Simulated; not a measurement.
# S4Ga6Ag3, r2SCAN: a self-consistent calculation at fixed positions

Program: an electronic-structure code (development build), plane waves with its own PAW datasets. The system is an isolated atom, molecule or cluster in a periodic box.

## Input

Lengths are in Å, energies in eV and positions fractional. Keys for the starting density, mixing and convergence are left out.

```yaml
crystal:
  lattice:
    - [14.83468, 0.0, 0.0]
    - [0.0, 14.376601, 0.0]
    - [0.0, 0.0, 14.198933]
  atoms:
    - { symbol: S, position: [0.526257285, 0.407037892, 0.442009671] }
    - { symbol: S, position: [0.344288552, 0.548706919, 0.58972725] }
    - { symbol: Ga, position: [0.473903439, 0.300135562, 0.544096125] }
    - { symbol: Ga, position: [0.29941539, 0.686730125, 0.656051732] }
    - { symbol: Ga, position: [0.707661572, 0.577062301, 0.685600858] }
    - { symbol: S, position: [0.54361557, 0.583073595, 0.696108912] }
    - { symbol: Ag, position: [0.50629066, 0.548828925, 0.533049878] }
    - { symbol: Ga, position: [0.469836238, 0.422589226, 0.303891088] }
    - { symbol: Ag, position: [0.290867689, 0.542180604, 0.416021106] }
    - { symbol: Ag, position: [0.69718396, 0.446346092, 0.457299407] }
    - { symbol: Ga, position: [0.500447751, 0.678572527, 0.308558137] }
    - { symbol: Ga, position: [0.709132311, 0.699864438, 0.44986588] }
    - { symbol: S, position: [0.555054556, 0.699263519, 0.457686685] }
kpoints:
  mp_grid: { grid: [1, 1, 1], shift: [0.0, 0.0, 0.0] }
magnetization:
  spin_polarized: true
scf:
  occupations: { method: gaussian, width: 0.0273 }
hamiltonian:
  pseudopotentials: { kind: paw }
  xc: r2scan
basis:
  ecutwfc: 500
```

## Result

- Free energy: -49168.4301 eV per cell, -3782.1869 eV per atom (its zero depends on the PAW datasets)
- Energy extrapolated to zero smearing: -49168.4296 eV per cell
- Valence electrons: 159
- k-points at the start of the run: 1
- Spin: collinear
- Total spin moment of the cell: about 1.0 μB

Electrons near each atom are the smooth valence density's integral over a sphere (radii in Å: S 1.32, Ga 1.40, Ag 1.40). The spheres may overlap, only waves up to 11 Å⁻¹ are summed, and the values aren't ionic charges. The spin moments are the program's own, from other spheres that don't overlap.

| Atom | Electrons | Spin moment, μB |
|---|---|---|
| S 1 | 5.58 | 0.01 |
| S 2 | 5.27 | 0.03 |
| Ga 3 | 11.71 | 0.00 |
| Ga 4 | 11.68 | 0.00 |
| Ga 5 | 11.60 | 0.02 |
| S 6 | 5.21 | 0.04 |
| Ag 7 | 18.15 | 0.02 |
| Ga 8 | 11.87 | 0.01 |
| Ag 9 | 17.81 | 0.00 |
| Ag 10 | 17.86 | 0.12 |
| Ga 11 | 11.72 | 0.00 |
| Ga 12 | 11.70 | 0.01 |
| S 13 | 5.40 | 0.01 |

Long-wave Fourier components of the smooth valence density, as its integral over the cell times exp(-iG·r), in electrons:

| h k l | d, Å | Re | Im |
|---|---|---|---|
| 1 0 0 | 14.835 | -97.8 | 8.11 |
| 0 1 0 | 14.377 | -111 | 34.6 |
| 0 0 1 | 14.199 | -115 | -7.06 |
| 1 1 0 | 10.324 | 67.2 | -17.8 |
| 1 -1 0 | 10.324 | 66.7 | 7.08 |
| 1 0 1 | 10.258 | 67.4 | 2.73 |
| 1 0 -1 | 10.258 | 70.5 | -19.4 |
| 0 1 1 | 10.102 | 74.3 | -13.4 |
| 0 1 -1 | 10.102 | 87.7 | -24.7 |
| 1 1 1 | 8.350 | -38.6 | 5.81 |
| 1 1 -1 | 8.350 | -55.2 | 10.4 |
| 1 -1 1 | 8.350 | -37.4 | -11.9 |
| 1 -1 -1 | 8.350 | -57.7 | 9.95 |
| 2 0 0 | 7.417 | 4.19 | -3.10 |

This state isn't known to be the ground state.
